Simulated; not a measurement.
# SeBeO4, PBE: a self-consistent calculation at fixed positions

Program: an electronic-structure code (development build), plane waves with its own PAW datasets. The cell is a known structure type with other elements put in, then strained and with its atoms displaced. It was generated, and needn't be a real material.

## Input

Lengths are in Å, energies in eV and positions fractional. Keys for the starting density, mixing and convergence are left out.

```yaml
crystal:
  lattice:
    - [0.141257, 4.847629, 0.017548]
    - [4.46211, 0.141257, -0.020562]
    - [2.317483, 2.48096, -3.447189]
  atoms:
    - { symbol: Se, position: [0.993791, 0.002731, 0.007323] }
    - { symbol: Be, position: [0.763314, 0.261094, 0.496285] }
    - { symbol: O, position: [0.383787, 0.013081, 0.719334] }
    - { symbol: O, position: [0.000381, 0.11775, 0.249214] }
    - { symbol: O, position: [0.881206, 0.243066, 0.744352] }
    - { symbol: O, position: [0.732307, 0.62817, 0.25963] }
kpoints:
  mp_grid: { grid: [5, 5, 5], shift: [0.5, 0.0, 0.5] }
magnetization:
  spin_polarized: false
scf:
  occupations: { method: fermi_dirac, width: 0.0765 }
  lower_state_search: "off"
hamiltonian:
  pseudopotentials: { kind: paw }
  xc: pbe
basis:
  ecutwfc: 420
```

## Result

- Free energy: -7827.9934 eV per cell, -1304.6656 eV per atom (its zero depends on the PAW datasets)
- Energy extrapolated to zero smearing: -7827.9934 eV per cell
- Valence electrons: 42
- k-points at the start of the run: 63
- Spin: not polarised

Electrons near each atom are the smooth valence density's integral over a sphere (radii in Å: Se 1.40, Be 1.31, O 0.95). The spheres may overlap, only waves up to 11 Å⁻¹ are summed, and the values aren't ionic charges.

| Atom | Electrons |
|---|---|
| Se 1 | 19.71 |
| Be 2 | 5.40 |
| O 3 | 5.88 |
| O 4 | 6.11 |
| O 5 | 6.08 |
| O 6 | 6.01 |

Long-wave Fourier components of the smooth valence density, as its integral over the cell times exp(-iG·r), in electrons:

| h k l | d, Å | Re | Im |
|---|---|---|---|
| 1 0 0 | 3.976 | 16.6 | 6.43 |
| 1 0 1 | 3.946 | 17.6 | -5.22 |
| 0 1 1 | 3.758 | 16.7 | 4.97 |
| 0 1 0 | 3.726 | 17.1 | -6.12 |
| 0 0 1 | 3.446 | 9.29 | -0.60 |
| 1 1 1 | 3.382 | 10.7 | -0.10 |
| 1 -1 0 | 3.183 | 11.2 | 1.07 |
| 2 0 1 | 2.420 | 1.19 | 0.04 |
| 1 1 2 | 2.416 | 8.25 | 10.3 |
| 1 1 0 | 2.412 | 9.37 | -10.4 |
| 1 -1 -1 | 2.352 | 9.47 | 12.1 |
| 1 -1 1 | 2.324 | 9.46 | -9.84 |
| 0 2 1 | 2.228 | 2.13 | -0.71 |
| 2 1 1 | 2.083 | 0.67 | -1.85 |

This state isn't known to be the ground state.
